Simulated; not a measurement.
# Cs2Nd2Zn2C6, PBE: a self-consistent calculation at fixed positions

Program: an electronic-structure code (development build), plane waves with its own PAW datasets. The cell is a known structure type with other elements put in, then strained and with its atoms displaced. It was generated, and needn't be a real material.

## Input

Lengths are in Å, energies in eV and positions fractional. Keys for the starting density, mixing and convergence are left out.

```yaml
crystal:
  lattice:
    - [3.756935, 0.008114, 0.006129]
    - [1.863344, -7.002954, -0.025185]
    - [-0.016268, -0.040228, -9.994019]
  atoms:
    - { symbol: Cs, position: [0.732012, 0.505993, 0.753562] }
    - { symbol: Cs, position: [0.294774, 0.467639, 0.257981] }
    - { symbol: Nd, position: [0.044118, 0.007508, 0.000371] }
    - { symbol: Nd, position: [0.001898, 0.994582, 0.489767] }
    - { symbol: Zn, position: [0.464403, 0.068092, 0.751605] }
    - { symbol: Zn, position: [0.562801, 0.916644, 0.235159] }
    - { symbol: C, position: [0.331739, 0.25458, 0.939412] }
    - { symbol: C, position: [0.627677, 0.755998, 0.449199] }
    - { symbol: C, position: [0.629956, 0.749928, 0.060869] }
    - { symbol: C, position: [0.366215, 0.230782, 0.553948] }
    - { symbol: C, position: [0.077813, 0.875499, 0.740724] }
    - { symbol: C, position: [0.963248, 0.112031, 0.25081] }
kpoints:
  mp_grid: { grid: [5, 3, 2], shift: [0.0, 0.5, 0.5] }
magnetization:
  spin_polarized: false
scf:
  occupations: { method: fermi_dirac }
  lower_state_search: "off"
hamiltonian:
  pseudopotentials: { kind: paw }
  xc: pbe
basis:
  ecutwfc: 420
```

## Result

- Free energy: -34126.5478 eV per cell, -2843.8790 eV per atom (its zero depends on the PAW datasets)
- Energy extrapolated to zero smearing: -34126.0354 eV per cell
- Valence electrons: 94
- k-points at the start of the run: 15
- Spin: not polarised

Electrons near each atom are the smooth valence density's integral over a sphere (radii in Å: Cs 1.40, Nd 1.40, Zn 1.40, C 1.06). The spheres may overlap, only waves up to 11 Å⁻¹ are summed, and the values aren't ionic charges.

| Atom | Electrons |
|---|---|
| Cs 1 | 6.71 |
| Cs 2 | 6.72 |
| Nd 3 | 11.58 |
| Nd 4 | 11.59 |
| Zn 5 | 11.29 |
| Zn 6 | 11.37 |
| C 7 | 3.29 |
| C 8 | 3.25 |
| C 9 | 3.27 |
| C 10 | 3.27 |
| C 11 | 3.28 |
| C 12 | 3.35 |

Long-wave Fourier components of the smooth valence density, as its integral over the cell times exp(-iG·r), in electrons:

| h k l | d, Å | Re | Im |
|---|---|---|---|
| 0 0 1 | 9.994 | 0.61 | -0.74 |
| 0 1 0 | 7.007 | 35.0 | -0.15 |
| 0 1 1 | 5.759 | 8.65 | -1.07 |
| 0 1 -1 | 5.716 | -7.95 | -0.05 |
| 0 0 2 | 4.997 | -8.15 | -0.07 |
| 0 1 2 | 4.084 | 7.85 | -1.54 |
| 0 1 -2 | 4.053 | 4.12 | 1.25 |
| 1 0 0 | 3.633 | -5.25 | -1.87 |
| 1 1 0 | 3.625 | -5.58 | -2.96 |
| 0 2 0 | 3.503 | 23.2 | 1.75 |
| 1 0 -1 | 3.420 | -3.35 | -1.22 |
| 1 1 -1 | 3.409 | -1.94 | -2.67 |
| 1 0 1 | 3.408 | 1.86 | -2.14 |
| 1 1 1 | 3.406 | -1.04 | -3.72 |

This state isn't known to be the ground state.
